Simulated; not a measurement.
# K2Cu2O4, LDA: a self-consistent calculation at fixed positions

Program: an electronic-structure code (development build), plane waves with its own PAW datasets. The cell matches entry 1527505 of the Crystallography Open Database, at 0.964 times its volume per atom.

## Input

Lengths are in Å, energies in eV and positions fractional. Keys for the starting density, mixing and convergence are left out.

```yaml
crystal:
  lattice:
    - [2.15807353, 5.80260045, 0.0]
    - [2.15807353, -5.80260045, 0.0]
    - [0.0, 0.0, -5.35320757]
  atoms:
    - { symbol: K, position: [0.3, 0.7, 0.75] }
    - { symbol: K, position: [0.7, 0.3, 0.25] }
    - { symbol: Cu, position: [0.0, 0.0, 0.75] }
    - { symbol: Cu, position: [0.0, 0.0, 0.25] }
    - { symbol: O, position: [0.106, 0.894, 0.0] }
    - { symbol: O, position: [0.894, 0.106, 0.5] }
    - { symbol: O, position: [0.894, 0.106, 0.0] }
    - { symbol: O, position: [0.106, 0.894, 0.5] }
kpoints:
  mp_grid: { grid: [5, 5, 4], shift: [0.0, 0.0, 0.5] }
magnetization:
  spin_polarized: false
scf:
  occupations: { method: fermi_dirac }
  lower_state_search: "off"
hamiltonian:
  pseudopotentials: { kind: paw }
  xc: lda
basis:
  ecutwfc: 420
```

## Result

- Free energy: -18323.1433 eV per cell, -2290.3929 eV per atom (its zero depends on the PAW datasets)
- Energy extrapolated to zero smearing: -18323.1394 eV per cell
- Valence electrons: 80
- k-points at the start of the run: 18
- Spin: not polarised

Electrons near each atom are the smooth valence density's integral over a sphere (radii in Å: K 1.40, Cu 1.40, O 0.95). The spheres may overlap, only waves up to 11 Å⁻¹ are summed, and the values aren't ionic charges.

| Atom | Electrons |
|---|---|
| K 1 | 7.88 |
| K 2 | 7.88 |
| Cu 3 | 20.03 |
| Cu 4 | 20.03 |
| O 5 | 5.61 |
| O 6 | 5.61 |
| O 7 | 5.61 |
| O 8 | 5.61 |

Long-wave Fourier components of the smooth valence density, as its integral over the cell times exp(-iG·r), in electrons:

| h k l | d, Å | Re | Im |
|---|---|---|---|
| 1 -1 0 | 5.803 | 28.1 | 0.00 |
| 0 1 0 | 4.045 | 44.4 | 0.00 |
| 1 0 0 | 4.045 | 44.4 | 0.00 |
| 1 -1 1 | 3.935 | -7.30 | 0.00 |
| 1 -1 -1 | 3.935 | 7.30 | 0.00 |
| 0 1 1 | 3.228 | -10.3 | 0.00 |
| 0 1 -1 | 3.228 | 10.3 | 0.00 |
| 1 0 1 | 3.228 | 10.3 | 0.00 |
| 1 0 -1 | 3.228 | -10.3 | 0.00 |
| 2 -2 0 | 2.901 | 15.6 | 0.00 |
| 1 -2 0 | 2.881 | 28.8 | 0.00 |
| 2 -1 0 | 2.881 | 28.8 | 0.00 |
| 0 0 2 | 2.677 | -19.7 | 0.00 |
| 2 -2 1 | 2.551 | 8.14 | 0.00 |

This state isn't known to be the ground state.
